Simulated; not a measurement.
# Rb2Hf2F12, a composed functional: a self-consistent calculation at fixed positions

Program: an electronic-structure code (development build), plane waves with its own PAW datasets. The cell is a known structure type with other elements put in, then strained and with its atoms displaced. It was generated, and needn't be a real material.

## Input

Lengths are in Å, energies in eV and positions fractional. Keys for the starting density, mixing and convergence are left out.

```yaml
crystal:
  lattice:
    - [3.873077, 5.727123, 0.000452]
    - [3.871109, -5.725791, -0.001687]
    - [0.000886, -0.001038, -5.558995]
  atoms:
    - { symbol: Rb, position: [0.251517, 0.74082, 0.547853] }
    - { symbol: Rb, position: [0.74961, 0.248893, 0.444973] }
    - { symbol: Hf, position: [0.261877, 0.27809, 0.972631] }
    - { symbol: Hf, position: [0.734398, 0.732767, 0.015102] }
    - { symbol: F, position: [0.427695, 0.554845, 0.874327] }
    - { symbol: F, position: [0.086299, 0.955868, 0.796344] }
    - { symbol: F, position: [0.581561, 0.425902, 0.146249] }
    - { symbol: F, position: [0.910983, 0.092262, 0.142588] }
    - { symbol: F, position: [0.665368, 0.907962, 0.755623] }
    - { symbol: F, position: [0.787911, 0.5797, 0.718673] }
    - { symbol: F, position: [0.938828, 0.685728, 0.264353] }
    - { symbol: F, position: [0.564008, 0.833357, 0.287165] }
    - { symbol: F, position: [0.298803, 0.082485, 0.21577] }
    - { symbol: F, position: [0.146145, 0.416482, 0.2476] }
    - { symbol: F, position: [0.056918, 0.351316, 0.733542] }
    - { symbol: F, position: [0.444205, 0.197073, 0.737974] }
kpoints:
  mp_grid: { grid: [3, 3, 3], shift: [0.0, 0.0, 0.0] }
magnetization:
  spin_polarized: false
scf:
  occupations: { method: gaussian, width: 0.0218 }
  lower_state_search: "off"
hamiltonian:
  pseudopotentials: { kind: paw }
  xc: { exchange: r2scan, correlation: pbe }
basis:
  ecutwfc: 500
```

## Result

- Free energy: -47748.7960 eV per cell, -2984.2997 eV per atom (its zero depends on the PAW datasets)
- Energy extrapolated to zero smearing: -47748.7907 eV per cell
- Valence electrons: 154
- k-points at the start of the run: 14
- Spin: not polarised

Electrons near each atom are the smooth valence density's integral over a sphere (radii in Å: Rb 1.40, Hf 1.40, F 0.96). The spheres may overlap, only waves up to 11 Å⁻¹ are summed, and the values aren't ionic charges.

| Atom | Electrons |
|---|---|
| Rb 1 | 7.53 |
| Rb 2 | 7.55 |
| Hf 3 | 24.21 |
| Hf 4 | 23.87 |
| F 5 | 6.88 |
| F 6 | 6.64 |
| F 7 | 6.78 |
| F 8 | 6.63 |
| F 9 | 6.70 |
| F 10 | 6.69 |
| F 11 | 6.70 |
| F 12 | 6.68 |
| F 13 | 6.72 |
| F 14 | 6.67 |
| F 15 | 6.70 |
| F 16 | 6.70 |

Long-wave Fourier components of the smooth valence density, as its integral over the cell times exp(-iG·r), in electrons:

| h k l | d, Å | Re | Im |
|---|---|---|---|
| 1 0 0 | 6.416 | -4.21 | 1.49 |
| 0 1 0 | 6.414 | -8.43 | -2.00 |
| 1 -1 0 | 5.726 | 46.2 | 2.93 |
| 0 0 1 | 5.559 | 42.6 | 2.19 |
| 0 1 1 | 4.202 | -2.93 | -4.48 |
| 1 0 1 | 4.202 | 0.05 | -4.08 |
| 1 0 -1 | 4.201 | -12.0 | 1.13 |
| 0 1 -1 | 4.200 | -8.93 | -2.67 |
| 1 -1 -1 | 3.989 | 57.3 | -1.94 |
| 1 -1 1 | 3.988 | 59.0 | 7.48 |
| 1 1 0 | 3.872 | -41.1 | -1.76 |
| 2 -1 0 | 3.425 | -4.80 | 2.52 |
| 1 -2 0 | 3.424 | -5.77 | -0.87 |
| 2 0 0 | 3.208 | -30.2 | -5.87 |

This state isn't known to be the ground state.
